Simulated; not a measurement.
# Sr2Cl4O8, PBE: a self-consistent calculation at fixed positions

Program: an electronic-structure code (development build), plane waves with its own PAW datasets. The cell is strained, with displaced atoms. It was generated, and needn't be a real material.

## Input

Lengths are in Å, energies in eV and positions fractional. Keys for the starting density, mixing and convergence are left out.

```yaml
crystal:
  lattice:
    - [6.058298, -0.006562, -0.014556]
    - [3.036145, -6.306418, -0.078209]
    - [0.014553, -0.066512, -6.014826]
  atoms:
    - { symbol: Sr, position: [0.266902, 0.501794, 0.74382] }
    - { symbol: Sr, position: [0.765389, 0.489848, 0.259522] }
    - { symbol: Cl, position: [0.599079, 0.850552, 0.759362] }
    - { symbol: Cl, position: [0.910745, 0.156395, 0.740534] }
    - { symbol: Cl, position: [0.394061, 0.162605, 0.227242] }
    - { symbol: Cl, position: [0.081289, 0.848243, 0.241646] }
    - { symbol: O, position: [0.506091, 0.715528, 0.929792] }
    - { symbol: O, position: [0.002267, 0.306699, 0.912198] }
    - { symbol: O, position: [0.694673, 0.298512, 0.606331] }
    - { symbol: O, position: [0.80678, 0.707451, 0.607507] }
    - { symbol: O, position: [0.491917, 0.298153, 0.099794] }
    - { symbol: O, position: [0.984198, 0.729968, 0.137937] }
    - { symbol: O, position: [0.317754, 0.702311, 0.386929] }
    - { symbol: O, position: [0.215777, 0.283654, 0.416623] }
kpoints:
  mp_grid: { grid: [4, 3, 3], shift: [0.5, 0.0, 0.0] }
magnetization:
  spin_polarized: false
scf:
  occupations: { method: fermi_dirac, width: 0.0142 }
  lower_state_search: "off"
hamiltonian:
  pseudopotentials: { kind: paw }
  xc: pbe
basis:
  ecutwfc: 420
```

## Result

- Free energy: -15935.8711 eV per cell, -1138.2765 eV per atom (its zero depends on the PAW datasets)
- Energy extrapolated to zero smearing: -15935.8711 eV per cell
- Valence electrons: 96
- k-points at the start of the run: 18
- Spin: not polarised

Electrons near each atom are the smooth valence density's integral over a sphere (radii in Å: Sr 1.40, Cl 1.28, O 0.95). The spheres may overlap, only waves up to 11 Å⁻¹ are summed, and the values aren't ionic charges.

| Atom | Electrons |
|---|---|
| Sr 1 | 8.01 |
| Sr 2 | 8.03 |
| Cl 3 | 7.31 |
| Cl 4 | 7.28 |
| Cl 5 | 7.66 |
| Cl 6 | 8.23 |
| O 7 | 5.69 |
| O 8 | 5.59 |
| O 9 | 5.92 |
| O 10 | 5.82 |
| O 11 | 5.87 |
| O 12 | 6.13 |
| O 13 | 5.76 |
| O 14 | 5.81 |

Long-wave Fourier components of the smooth valence density, as its integral over the cell times exp(-iG·r), in electrons:

| h k l | d, Å | Re | Im |
|---|---|---|---|
| 0 1 0 | 6.302 | -14.5 | -0.38 |
| 0 0 1 | 6.014 | 0.48 | -1.73 |
| 1 1 0 | 5.465 | -0.69 | 0.28 |
| 1 0 0 | 5.456 | -0.52 | 0.32 |
| 0 1 1 | 4.400 | 2.92 | 0.28 |
| 0 1 -1 | 4.303 | -0.27 | 0.53 |
| 1 1 1 | 4.073 | 4.04 | -1.41 |
| 1 0 -1 | 4.051 | 7.70 | 1.03 |
| 1 0 1 | 4.030 | -10.1 | -0.95 |
| 1 1 -1 | 4.016 | -5.66 | -0.54 |
| 1 2 0 | 3.456 | -1.30 | 1.15 |
| 1 -1 0 | 3.449 | 2.64 | -0.56 |
| 0 2 0 | 3.151 | -26.3 | 2.94 |
| 2 1 0 | 3.029 | 10.3 | -0.65 |

This state isn't known to be the ground state.
